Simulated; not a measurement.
# Rb2Al2F8, PBE: a self-consistent calculation at fixed positions

Program: an electronic-structure code (development build), plane waves with its own PAW datasets. The cell is disordered. It was generated, and needn't be a real material.

## Input

Lengths are in Å, energies in eV and positions fractional. Keys for the starting density, mixing and convergence are left out.

```yaml
crystal:
  lattice:
    - [5.567684, -1.443318, 0.142793]
    - [-0.451494, 5.963325, -0.251215]
    - [1.995925, 0.259821, 5.188161]
  atoms:
    - { symbol: Rb, position: [0.412595, 0.451757, 0.660109] }
    - { symbol: Rb, position: [0.782688, 0.058655, 0.673291] }
    - { symbol: Al, position: [0.040068, 0.475507, 0.225756] }
    - { symbol: Al, position: [0.316194, 0.202126, 0.190767] }
    - { symbol: F, position: [0.254918, 0.844438, 0.254356] }
    - { symbol: F, position: [0.094061, 0.777345, 0.605223] }
    - { symbol: F, position: [0.937412, 0.780346, 0.297532] }
    - { symbol: F, position: [0.427227, 0.861412, 0.443448] }
    - { symbol: F, position: [0.718783, 0.396008, 0.999288] }
    - { symbol: F, position: [0.424885, 0.658891, 0.201243] }
    - { symbol: F, position: [0.699565, 0.99203, 0.184092] }
    - { symbol: F, position: [0.709176, 0.668001, 0.96999] }
kpoints:
  mp_grid: { grid: [4, 3, 4], shift: [0.0, 0.5, 0.5] }
magnetization:
  spin_polarized: false
scf:
  occupations: { method: fermi_dirac }
  lower_state_search: "off"
hamiltonian:
  pseudopotentials: { kind: paw }
  xc: pbe
basis:
  ecutwfc: 420
```

## Result

- Free energy: -14054.9384 eV per cell, -1171.2449 eV per atom (its zero depends on the PAW datasets)
- Energy extrapolated to zero smearing: -14054.8333 eV per cell
- Valence electrons: 80
- k-points at the start of the run: 24
- Spin: not polarised

Electrons near each atom are the smooth valence density's integral over a sphere (radii in Å: Rb 1.40, Al 1.40, F 0.96). The spheres may overlap, only waves up to 11 Å⁻¹ are summed, and the values aren't ionic charges.

| Atom | Electrons |
|---|---|
| Rb 1 | 7.51 |
| Rb 2 | 7.54 |
| Al 3 | 1.97 |
| Al 4 | 1.95 |
| F 5 | 6.84 |
| F 6 | 6.63 |
| F 7 | 6.71 |
| F 8 | 6.71 |
| F 9 | 6.69 |
| F 10 | 6.76 |
| F 11 | 6.63 |
| F 12 | 6.67 |

Long-wave Fourier components of the smooth valence density, as its integral over the cell times exp(-iG·r), in electrons:

| h k l | d, Å | Re | Im |
|---|---|---|---|
| 0 1 0 | 5.629 | 3.54 | 24.4 |
| 0 0 1 | 5.164 | -1.56 | -13.4 |
| 1 0 0 | 5.052 | -8.35 | 6.87 |
| 1 -1 0 | 4.619 | -2.95 | 0.57 |
| 1 0 1 | 4.558 | -8.89 | 19.5 |
| 0 1 1 | 4.031 | 3.83 | -13.8 |
| 1 -1 1 | 3.973 | 8.18 | 5.49 |
| 0 1 -1 | 3.614 | -24.6 | 1.00 |
| 1 1 0 | 3.251 | 13.3 | 3.33 |
| 1 1 1 | 3.226 | -9.19 | -7.67 |
| 1 0 -1 | 3.083 | -0.17 | 12.2 |
| 1 -1 -1 | 3.080 | 3.84 | -8.46 |
| 1 -2 0 | 2.915 | -17.1 | 8.70 |
| 0 2 0 | 2.814 | -5.08 | 9.70 |

This state isn't known to be the ground state.
